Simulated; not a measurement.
# Cd2Pd2, PBE: a self-consistent calculation at fixed positions

Program: an electronic-structure code (development build), plane waves with its own PAW datasets. The cell is a known structure type with other elements put in, then strained and with its atoms displaced. It was generated, and needn't be a real material.

## Input

Lengths are in Å, energies in eV and positions fractional. Keys for the starting density, mixing and convergence are left out.

```yaml
crystal:
  lattice:
    - [4.735196, 0.01258, -0.035716]
    - [0.008328, 3.037294, 0.045146]
    - [-0.036465, 0.069628, 4.697841]
  atoms:
    - { symbol: Cd, position: [0.228383, 0.993427, 0.297632] }
    - { symbol: Cd, position: [0.729623, 0.976305, 0.674883] }
    - { symbol: Pd, position: [0.238115, 0.470488, 0.823183] }
    - { symbol: Pd, position: [0.77904, 0.561058, 0.152691] }
kpoints:
  mp_grid: { grid: [4, 6, 4], shift: [0.0, 0.0, 0.0] }
magnetization:
  spin_polarized: false
scf:
  occupations: { method: fermi_dirac }
  lower_state_search: "off"
hamiltonian:
  pseudopotentials: { kind: paw }
  xc: pbe
basis:
  ecutwfc: 420
```

## Result

- Free energy: -30455.7140 eV per cell, -7613.9285 eV per atom (its zero depends on the PAW datasets)
- Energy extrapolated to zero smearing: -30455.6925 eV per cell
- Valence electrons: 76
- k-points at the start of the run: 52
- Spin: not polarised

Electrons near each atom are the smooth valence density's integral over a sphere (radii in Å: Cd 1.40, Pd 1.40). The spheres may overlap, only waves up to 11 Å⁻¹ are summed, and the values aren't ionic charges.

| Atom | Electrons |
|---|---|
| Cd 1 | 18.93 |
| Cd 2 | 18.90 |
| Pd 3 | 17.32 |
| Pd 4 | 17.37 |

Long-wave Fourier components of the smooth valence density, as its integral over the cell times exp(-iG·r), in electrons:

| h k l | d, Å | Re | Im |
|---|---|---|---|
| 1 0 0 | 4.735 | 3.97 | -0.19 |
| 0 0 1 | 4.696 | 2.70 | 0.07 |
| 1 0 -1 | 3.360 | 6.88 | 3.81 |
| 1 0 1 | 3.309 | -2.88 | -5.26 |
| 0 1 0 | 3.036 | 4.47 | 4.83 |
| 0 1 1 | 2.585 | -15.1 | -1.72 |
| 1 1 0 | 2.563 | -9.20 | 0.98 |
| 1 -1 0 | 2.549 | 4.49 | 0.19 |
| 0 1 -1 | 2.516 | -21.9 | 2.45 |
| 2 0 0 | 2.367 | -39.2 | -3.85 |
| 0 0 2 | 2.348 | -24.2 | -4.04 |
| 1 -1 -1 | 2.272 | 35.6 | -1.46 |
| 1 1 1 | 2.265 | -35.7 | -4.58 |
| 1 1 -1 | 2.234 | 29.3 | 0.49 |

This state isn't known to be the ground state.
